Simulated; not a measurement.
# Tm2Ge4, LDA: a self-consistent calculation at fixed positions

Program: an electronic-structure code (development build), plane waves with its own PAW datasets. The cell is a slab in vacuum. It was generated, and needn't be a real material.

## Input

Lengths are in Å, energies in eV and positions fractional. Keys for the starting density, mixing and convergence are left out.

```yaml
crystal:
  lattice:
    - [3.936439, 0.0, 0.0]
    - [0.335311, 10.289212, 0.0]
    - [0.0, 0.0, 13.287724]
  atoms:
    - { symbol: Tm, position: [0.788557, 0.626815, 0.184002] }
    - { symbol: Tm, position: [0.239642, 0.155242, 0.065454] }
    - { symbol: Ge, position: [0.830888, 0.315574, 0.180368] }
    - { symbol: Ge, position: [0.234704, 0.446492, 0.064232] }
    - { symbol: Ge, position: [0.730297, 0.947308, 0.157187] }
    - { symbol: Ge, position: [0.20205, 0.799267, 0.083827] }
kpoints:
  mp_grid: { grid: [5, 2, 1], shift: [0.5, 0.0, 0.0] }
magnetization:
  spin_polarized: false
scf:
  occupations: { method: fermi_dirac }
  lower_state_search: "off"
hamiltonian:
  pseudopotentials: { kind: paw }
  xc: lda
basis:
  ecutwfc: 420
```

## Result

- Free energy: -42224.3270 eV per cell, -7037.3878 eV per atom (its zero depends on the PAW datasets)
- Energy extrapolated to zero smearing: -42223.9237 eV per cell
- Valence electrons: 102
- k-points at the start of the run: 6
- Spin: not polarised

Electrons near each atom are the smooth valence density's integral over a sphere (radii in Å: Tm 1.40, Ge 1.40). The spheres may overlap, only waves up to 11 Å⁻¹ are summed, and the values aren't ionic charges.

| Atom | Electrons |
|---|---|
| Tm 1 | 20.85 |
| Tm 2 | 20.87 |
| Ge 3 | 12.76 |
| Ge 4 | 12.72 |
| Ge 5 | 12.72 |
| Ge 6 | 12.78 |

Long-wave Fourier components of the smooth valence density, as the integral over the cell of the density times exp(-iG·r), in electrons:

| h k l | d, Å | Re | Im |
|---|---|---|---|
| 0 0 1 | 13.288 | 67.4 | -65.5 |
| 0 1 0 | 10.289 | -4.31 | -2.07 |
| 0 1 1 | 8.135 | 5.49 | 0.18 |
| 0 1 -1 | 8.135 | -2.51 | -11.9 |
| 0 0 2 | 6.644 | 2.04 | -72.9 |
| 0 1 2 | 5.581 | 10.1 | -11.9 |
| 0 1 -2 | 5.581 | 8.71 | -12.5 |
| 0 2 0 | 5.145 | -6.79 | -6.62 |
| 0 2 1 | 4.798 | -9.11 | 0.42 |
| 0 2 -1 | 4.798 | -0.47 | -7.61 |
| 0 0 3 | 4.429 | -30.4 | -33.4 |
| 0 1 3 | 4.068 | -2.35 | -22.9 |
| 0 1 -3 | 4.068 | 13.9 | -2.17 |
| 0 2 2 | 4.068 | -4.03 | 5.51 |

This state isn't known to be the ground state. Spin polarisation was switched off, and a magnetic state may lie much lower.
